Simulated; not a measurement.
# Bi4Si2, HSE06: a self-consistent calculation at fixed positions

Program: an electronic-structure code (development build), plane waves with its own PAW datasets. The cell is a known structure type with other elements put in, at an estimated volume. It was generated, and needn't be a real material.

## Input

Lengths are in Å, energies in eV and positions fractional. Keys for the starting density, mixing and convergence are left out.

```yaml
crystal:
  lattice:
    - [0.0, 0.0, 6.222568]
    - [3.885653, -3.885653, 3.111284]
    - [3.885653, 3.885653, -3.111284]
  atoms:
    - { symbol: Bi, position: [0.656, 0.5, 0.812] }
    - { symbol: Bi, position: [0.156, 0.188, 0.5] }
    - { symbol: Bi, position: [0.344, 0.5, 0.188] }
    - { symbol: Bi, position: [0.844, 0.812, 0.5] }
    - { symbol: Si, position: [0.25, 0.0, 0.0] }
    - { symbol: Si, position: [0.75, 0.0, 0.0] }
kpoints:
  mp_grid: { grid: [3, 2, 2], shift: [0, 0, 0] }
magnetization:
  spin_polarized: false
scf:
  occupations: { method: fermi_dirac, width: 0.062 }
hamiltonian:
  pseudopotentials: { kind: paw }
  xc: hse06
basis:
  ecutwfc: 420
```

## Result

The hybrid ran on the mesh above. Its free energy and density were then corrected to a 4×4×4 mesh, by adding the change that a PBE run showed between the two meshes.

- Free energy: -50869.8345 eV per cell, -8478.3057 eV per atom (its zero depends on the PAW datasets)
- Valence electrons: 68
- k-points at the start of the run: 6
- Spin: not polarised

Electrons near each atom are the smooth valence density's integral over a sphere (radii in Å: Bi 1.40, Si 1.40). The spheres may overlap, only waves up to 11 Å⁻¹ are summed, and the values aren't ionic charges.

| Atom | Electrons |
|---|---|
| Bi 1 | 12.63 |
| Bi 2 | 12.63 |
| Bi 3 | 12.63 |
| Bi 4 | 12.63 |
| Si 5 | 2.74 |
| Si 6 | 2.74 |

Long-wave Fourier components of the smooth valence density, as its integral over the cell times exp(-iG·r), in electrons:

| h k l | d, Å | Re | Im |
|---|---|---|---|
| 0 0 1 | 5.495 | -9.51 | 0.00 |
| 0 1 0 | 5.495 | -9.51 | 0.00 |
| 0 1 1 | 3.886 | -11.4 | 0.00 |
| 0 1 -1 | 3.886 | -11.4 | 0.00 |
| 2 1 -1 | 3.111 | 30.5 | 0.00 |
| 1 0 1 | 3.034 | -24.4 | 0.00 |
| 1 0 -2 | 3.034 | 24.4 | 0.00 |
| 1 1 1 | 3.034 | 24.4 | 0.00 |
| 1 1 -2 | 3.034 | -24.4 | 0.00 |
| 1 2 0 | 3.034 | -24.4 | 0.00 |
| 1 2 -1 | 3.034 | 24.4 | 0.00 |
| 1 -1 0 | 3.034 | 24.4 | 0.00 |
| 1 -1 -1 | 3.034 | -24.4 | 0.00 |
| 0 0 2 | 2.748 | 5.48 | 0.00 |

This state isn't known to be the ground state.
